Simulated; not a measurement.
# Zn2Ni4O8, a composed functional: a self-consistent calculation at fixed positions

Program: an electronic-structure code (development build), plane waves with its own PAW datasets. The cell is a known structure type with other elements put in, at an estimated volume. It was generated, and needn't be a real material.

## Input

Lengths are in Å, energies in eV and positions fractional. Keys for the starting density, mixing and convergence are left out.

```yaml
crystal:
  lattice:
    - [4.74097254, 0.0, 0.0]
    - [0.0, 8.42522272, 0.0]
    - [0.0, 0.0, 2.6180074]
  atoms:
    - { symbol: Zn, position: [0.0, 0.0, 0.0] }
    - { symbol: Zn, position: [0.5, 0.5, 0.0] }
    - { symbol: Ni, position: [0.0819, 0.3329, 0.5] }
    - { symbol: Ni, position: [0.9181, 0.6671, 0.5] }
    - { symbol: Ni, position: [0.5819, 0.1671, 0.5] }
    - { symbol: Ni, position: [0.4181, 0.8329, 0.5] }
    - { symbol: O, position: [0.2164, 0.0448, 0.5] }
    - { symbol: O, position: [0.7836, 0.9552, 0.5] }
    - { symbol: O, position: [0.7164, 0.4552, 0.5] }
    - { symbol: O, position: [0.2836, 0.5448, 0.5] }
    - { symbol: O, position: [0.3925, 0.3087, 0.0] }
    - { symbol: O, position: [0.6075, 0.6913, 0.0] }
    - { symbol: O, position: [0.8925, 0.1913, 0.0] }
    - { symbol: O, position: [0.1075, 0.8087, 0.0] }
kpoints:
  mp_grid: { grid: [4, 2, 7], shift: [0.0, 0.5, 0.5] }
magnetization:
  spin_polarized: false
scf:
  occupations: { method: gaussian, width: 0.0234 }
  lower_state_search: "off"
hamiltonian:
  pseudopotentials: { kind: paw }
  xc: { exchange: { rpbe: 0.81, pbe: 0.19 }, correlation: lyp }
basis:
  ecutwfc: 420
```

## Result

- Free energy: -34552.7514 eV per cell, -2468.0537 eV per atom (its zero depends on the PAW datasets)
- Energy extrapolated to zero smearing: -34552.7499 eV per cell
- Valence electrons: 144
- k-points at the start of the run: 12
- Spin: not polarised

Electrons near each atom are the smooth valence density's integral over a sphere (radii in Å: Zn 1.40, Ni 1.38, O 0.95). The spheres may overlap, only waves up to 11 Å⁻¹ are summed, and the values aren't ionic charges.

| Atom | Electrons |
|---|---|
| Zn 1 | 16.25 |
| Zn 2 | 16.25 |
| Ni 3 | 18.33 |
| Ni 4 | 18.33 |
| Ni 5 | 18.33 |
| Ni 6 | 18.33 |
| O 7 | 5.96 |
| O 8 | 5.96 |
| O 9 | 5.96 |
| O 10 | 5.96 |
| O 11 | 5.89 |
| O 12 | 5.89 |
| O 13 | 5.89 |
| O 14 | 5.89 |

Long-wave Fourier components of the smooth valence density, as its integral over the cell times exp(-iG·r), in electrons:

| h k l | d, Å | Re | Im |
|---|---|---|---|
| 0 2 0 | 4.213 | -9.27 | 0.00 |
| 1 1 0 | 4.132 | 2.73 | 0.00 |
| 1 -1 0 | 4.132 | 2.73 | 0.00 |
| 1 2 0 | 3.149 | 21.5 | 0.00 |
| 1 -2 0 | 3.149 | -21.5 | 0.00 |
| 0 0 1 | 2.618 | -35.1 | 0.00 |
| 1 3 0 | 2.416 | 48.2 | 0.00 |
| 1 -3 0 | 2.416 | 48.2 | 0.00 |
| 2 0 0 | 2.370 | 28.6 | 0.00 |
| 2 1 0 | 2.282 | -23.3 | 0.00 |
| 2 -1 0 | 2.282 | 23.3 | 0.00 |
| 0 2 1 | 2.224 | 14.7 | 0.00 |
| 0 2 -1 | 2.224 | 14.7 | 0.00 |
| 1 1 1 | 2.211 | 34.6 | 0.00 |

This state isn't known to be the ground state.
